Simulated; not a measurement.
# Pt5IHg2, r2SCAN: a self-consistent calculation at fixed positions

Program: an electronic-structure code (development build), plane waves with its own PAW datasets. The cell is a crystal's, with a point defect. It was generated, and needn't be a real material.

## Input

Lengths are in Å, energies in eV and positions fractional. Keys for the starting density, mixing and convergence are left out.

```yaml
crystal:
  lattice:
    - [0.022488, -0.056083, 6.882496]
    - [5.597095, -4.002304, 3.492137]
    - [5.461167, 3.84092, -3.455168]
  atoms:
    - { symbol: Pt, position: [0.983693, 0.535838, 0.485749] }
    - { symbol: Pt, position: [0.49335, 0.99369, 0.480344] }
    - { symbol: Pt, position: [0.989109, 0.980745, 0.472448] }
    - { symbol: I, position: [0.480914, 0.489159, 0.014836] }
    - { symbol: Pt, position: [0.98912, 0.494416, 0.001698] }
    - { symbol: Hg, position: [0.499776, 0.014571, 0.992828] }
    - { symbol: Hg, position: [0.994719, 0.02991, 0.025648] }
    - { symbol: Pt, position: [0.476949, 0.517165, 0.476015] }
kpoints:
  mp_grid: { grid: [4, 3, 3], shift: [0.5, 0.5, 0.5] }
magnetization:
  spin_polarized: false
scf:
  occupations: { method: fermi_dirac }
  lower_state_search: "off"
hamiltonian:
  pseudopotentials: { kind: paw }
  xc: r2scan
basis:
  ecutwfc: 500
```

## Result

- Free energy: -97849.9333 eV per cell, -12231.2417 eV per atom (its zero depends on the PAW datasets)
- Energy extrapolated to zero smearing: -97849.6488 eV per cell
- Valence electrons: 147
- k-points at the start of the run: 18
- Spin: not polarised

Electrons near each atom are the smooth valence density's integral over a sphere (radii in Å: Pt 1.40, I 1.40, Hg 1.40). The spheres may overlap, only waves up to 11 Å⁻¹ are summed, and the values aren't ionic charges.

| Atom | Electrons |
|---|---|
| Pt 1 | 16.42 |
| Pt 2 | 16.43 |
| Pt 3 | 16.44 |
| I 4 | 14.87 |
| Pt 5 | 16.44 |
| Hg 6 | 18.36 |
| Hg 7 | 18.36 |
| Pt 8 | 16.42 |

Long-wave Fourier components of the smooth valence density, as its integral over the cell times exp(-iG·r), in electrons:

| h k l | d, Å | Re | Im |
|---|---|---|---|
| 0 1 0 | 6.453 | 4.80 | 1.38 |
| 0 0 1 | 6.279 | 2.79 | -12.1 |
| 1 1 0 | 5.859 | -1.56 | 4.17 |
| 1 0 -1 | 5.826 | 1.11 | 2.36 |
| 0 1 1 | 5.527 | 4.35 | -15.1 |
| 1 1 -1 | 5.198 | -1.67 | 2.16 |
| 1 0 0 | 5.114 | 1.19 | -0.36 |
| 0 1 -1 | 3.892 | 3.47 | -10.7 |
| 1 2 0 | 3.833 | -0.61 | -4.66 |
| 1 -1 -1 | 3.781 | -2.25 | 9.03 |
| 1 0 -2 | 3.742 | 0.49 | 4.04 |
| 1 1 1 | 3.727 | -0.89 | -8.72 |
| 2 1 -1 | 3.441 | 5.20 | -9.89 |
| 0 2 1 | 3.369 | 2.37 | -9.93 |

This state isn't known to be the ground state.
